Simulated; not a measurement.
# Zr2S2Cu2, a composed functional: a self-consistent calculation at fixed positions

Program: an electronic-structure code (development build), plane waves with its own PAW datasets. The cell is a known structure type with other elements put in, at an estimated volume. It was generated, and needn't be a real material.

## Input

Lengths are in Å, energies in eV and positions fractional. Keys for the starting density, mixing and convergence are left out.

```yaml
crystal:
  lattice:
    - [3.52103265, 0.0, 0.0]
    - [0.0, 3.52103265, 0.0]
    - [0.0, 0.0, 7.78686172]
  atoms:
    - { symbol: Zr, position: [0.0, 0.5, 0.276], spin: 0.0 }
    - { symbol: Zr, position: [0.5, 0.0, 0.724], spin: 0.0 }
    - { symbol: S, position: [0.0, 0.5, 0.622], spin: 0.0 }
    - { symbol: S, position: [0.5, 0.0, 0.378], spin: 0.0 }
    - { symbol: Cu, position: [0.0, 0.0, 0.0], spin: 1.0 }
    - { symbol: Cu, position: [0.5, 0.5, 0.0], spin: 1.0 }
kpoints:
  mp_grid: { grid: [3, 3, 1], shift: [0, 0, 0] }
magnetization:
  spin_polarized: true
scf:
  occupations: { method: fermi_dirac }
hamiltonian:
  pseudopotentials: { kind: paw }
  xc: { preset: r2scan0, exx: 0.051 }
basis:
  ecutwfc: 500
```

## Result

The hybrid ran on the mesh above. Its free energy and density were then corrected to a 5×5×3 mesh, by adding the change that an r2SCAN run showed between the two meshes.

- Free energy: -23468.1245 eV per cell, -3911.3541 eV per atom (its zero depends on the PAW datasets)
- Valence electrons: 74
- k-points at the start of the run: 3
- Spin: collinear
- Total spin moment of the cell: about 1.1 μB

Electrons near each atom are the smooth valence density's integral over a sphere (radii in Å: Zr 1.40, S 1.32, Cu 1.40). The spheres may overlap, only waves up to 11 Å⁻¹ are summed, and the values aren't ionic charges. The spin moments are the program's own, from other spheres that don't overlap.

| Atom | Electrons | Spin moment, μB |
|---|---|---|
| Zr 1 | 10.04 | 0.22 |
| Zr 2 | 10.04 | 0.22 |
| S 3 | 5.60 | 0.01 |
| S 4 | 5.60 | 0.01 |
| Cu 5 | 18.76 | 0.01 |
| Cu 6 | 18.76 | 0.01 |

Long-wave Fourier components of the smooth valence density, as its integral over the cell times exp(-iG·r), in electrons:

| h k l | d, Å | Re | Im |
|---|---|---|---|
| 0 0 1 | 7.787 | 25.3 | 0.00 |
| 0 0 2 | 3.893 | 18.1 | 0.00 |
| 0 1 1 | 3.208 | 0.00 | 8.38 |
| 0 1 -1 | 3.208 | 0.00 | -8.38 |
| 1 0 1 | 3.208 | 0.00 | -8.38 |
| 1 0 -1 | 3.208 | 0.00 | 8.38 |
| 0 1 2 | 2.611 | 0.00 | 0.84 |
| 0 1 -2 | 2.611 | 0.00 | -0.84 |
| 1 0 2 | 2.611 | 0.00 | -0.84 |
| 1 0 -2 | 2.611 | 0.00 | 0.84 |
| 0 0 3 | 2.596 | 34.4 | 0.00 |
| 1 1 0 | 2.490 | 13.7 | 0.00 |
| 1 -1 0 | 2.490 | 13.7 | 0.00 |
| 1 1 1 | 2.372 | 29.3 | 0.00 |

This state isn't known to be the ground state.
